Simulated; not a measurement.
# RbTaMg2, PBE: a self-consistent calculation at fixed positions

Program: an electronic-structure code (development build), plane waves with its own PAW datasets. The cell is a known structure type with other elements put in, at an estimated volume. It was generated, and needn't be a real material.

## Input

Lengths are in Å, energies in eV and positions fractional. Keys for the starting density, mixing and convergence are left out.

```yaml
crystal:
  lattice:
    - [1.827155, 3.164724, 0.0]
    - [-1.827155, 3.164724, 0.0]
    - [0.0, -2.109813, 7.205761]
  atoms:
    - { symbol: Rb, position: [0.0, 0.0, 0.0] }
    - { symbol: Ta, position: [0.5, 0.5, 0.5] }
    - { symbol: Mg, position: [0.22811, 0.22811, 0.68433] }
    - { symbol: Mg, position: [0.77189, 0.77189, 0.31567] }
kpoints:
  mp_grid: { grid: [6, 6, 3], shift: [0.5, 0.5, 0.5] }
magnetization:
  spin_polarized: false
scf:
  occupations: { method: fermi_dirac, width: 0.0126 }
  lower_state_search: "off"
hamiltonian:
  pseudopotentials: { kind: paw }
  xc: pbe
basis:
  ecutwfc: 420
```

## Result

- Free energy: -17040.1207 eV per cell, -4260.0302 eV per atom (its zero depends on the PAW datasets)
- Energy extrapolated to zero smearing: -17040.1185 eV per cell
- Valence electrons: 42
- k-points at the start of the run: 33
- Spin: not polarised

Electrons near each atom are the smooth valence density's integral over a sphere (radii in Å: Rb 1.40, Ta 1.40, Mg 1.40). The spheres may overlap, only waves up to 11 Å⁻¹ are summed, and the values aren't ionic charges.

| Atom | Electrons |
|---|---|
| Rb 1 | 7.60 |
| Ta 2 | 11.42 |
| Mg 3 | 9.52 |
| Mg 4 | 9.52 |

Long-wave Fourier components of the smooth valence density, as its integral over the cell times exp(-iG·r), in electrons:

| h k l | d, Å | Re | Im |
|---|---|---|---|
| 0 0 1 | 7.206 | -11.4 | 0.00 |
| 0 0 2 | 3.603 | 2.42 | 0.00 |
| 0 1 0 | 3.131 | -0.51 | 0.00 |
| 1 0 0 | 3.131 | -0.51 | 0.00 |
| 1 1 -1 | 3.131 | -0.51 | 0.00 |
| 0 1 -1 | 3.037 | -2.81 | 0.00 |
| 1 0 -1 | 3.037 | -2.81 | 0.00 |
| 1 1 0 | 3.037 | -2.80 | 0.00 |
| 0 1 1 | 2.731 | 20.8 | 0.00 |
| 1 0 1 | 2.731 | 20.8 | 0.00 |
| 1 1 -2 | 2.731 | 20.9 | 0.00 |
| 0 1 -2 | 2.554 | 6.46 | 0.00 |
| 1 0 -2 | 2.554 | 6.46 | 0.00 |
| 1 1 1 | 2.554 | 6.46 | 0.00 |

This state isn't known to be the ground state.
